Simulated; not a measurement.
# K2CaC2O6, PBE: a self-consistent calculation at fixed positions

Program: an electronic-structure code (development build), plane waves with its own PAW datasets. The cell is strained, with displaced atoms. It was generated, and needn't be a real material.

## Input

Lengths are in Å, energies in eV and positions fractional. Keys for the starting density, mixing and convergence are left out.

```yaml
crystal:
  lattice:
    - [5.35484, -0.000282, 0.006804]
    - [-2.677664, 4.666232, -0.011717]
    - [-2.669856, 1.544713, 6.026845]
  atoms:
    - { symbol: K, position: [0.19404, 0.766559, 0.631385] }
    - { symbol: K, position: [0.777823, 0.197487, 0.376122] }
    - { symbol: Ca, position: [0.994915, 0.009388, 0.999157] }
    - { symbol: C, position: [0.583407, 0.398863, 0.776708] }
    - { symbol: C, position: [0.427418, 0.625129, 0.23364] }
    - { symbol: O, position: [0.732201, 0.269939, 0.77264] }
    - { symbol: O, position: [0.719829, 0.722789, 0.743071] }
    - { symbol: O, position: [0.311266, 0.267056, 0.755713] }
    - { symbol: O, position: [0.278436, 0.722386, 0.228006] }
    - { symbol: O, position: [0.688713, 0.723553, 0.239444] }
    - { symbol: O, position: [0.296405, 0.310207, 0.25794] }
kpoints:
  mp_grid: { grid: [4, 4, 3], shift: [0.0, 0.5, 0.5] }
magnetization:
  spin_polarized: false
scf:
  occupations: { method: fermi_dirac }
  lower_state_search: "off"
hamiltonian:
  pseudopotentials: { kind: paw }
  xc: pbe
basis:
  ecutwfc: 420
```

## Result

- Free energy: -8804.2072 eV per cell, -800.3825 eV per atom (its zero depends on the PAW datasets)
- Energy extrapolated to zero smearing: -8804.2072 eV per cell
- Valence electrons: 72
- k-points at the start of the run: 24
- Spin: not polarised

Electrons near each atom are the smooth valence density's integral over a sphere (radii in Å: K 1.40, Ca 1.40, C 1.06, O 0.95). The spheres may overlap, only waves up to 11 Å⁻¹ are summed, and the values aren't ionic charges.

| Atom | Electrons |
|---|---|
| K 1 | 7.87 |
| K 2 | 7.87 |
| Ca 3 | 8.61 |
| C 4 | 5.53 |
| C 5 | 6.53 |
| O 6 | 5.94 |
| O 7 | 5.74 |
| O 8 | 6.02 |
| O 9 | 6.22 |
| O 10 | 6.09 |
| O 11 | 5.79 |

Long-wave Fourier components of the smooth valence density, as its integral over the cell times exp(-iG·r), in electrons:

| h k l | d, Å | Re | Im |
|---|---|---|---|
| 0 0 1 | 6.033 | 0.30 | 0.21 |
| 0 1 0 | 4.522 | 0.02 | 0.37 |
| 1 0 0 | 4.499 | -2.27 | 0.88 |
| 1 -1 -1 | 4.495 | -1.25 | 0.68 |
| 0 1 1 | 4.141 | 9.29 | 0.10 |
| 1 -1 0 | 4.139 | 8.36 | 1.84 |
| 1 0 -1 | 4.131 | 8.30 | -1.73 |
| 0 1 -1 | 3.254 | -0.87 | -0.74 |
| 1 0 1 | 3.242 | -0.91 | 1.74 |
| 1 -1 -2 | 3.235 | -2.06 | -0.12 |
| 0 0 2 | 3.017 | -25.5 | 0.15 |
| 1 -1 1 | 2.861 | 22.1 | -0.04 |
| 0 1 2 | 2.855 | 27.0 | -0.28 |
| 1 0 -2 | 2.854 | 25.6 | 1.27 |

This state isn't known to be the ground state.
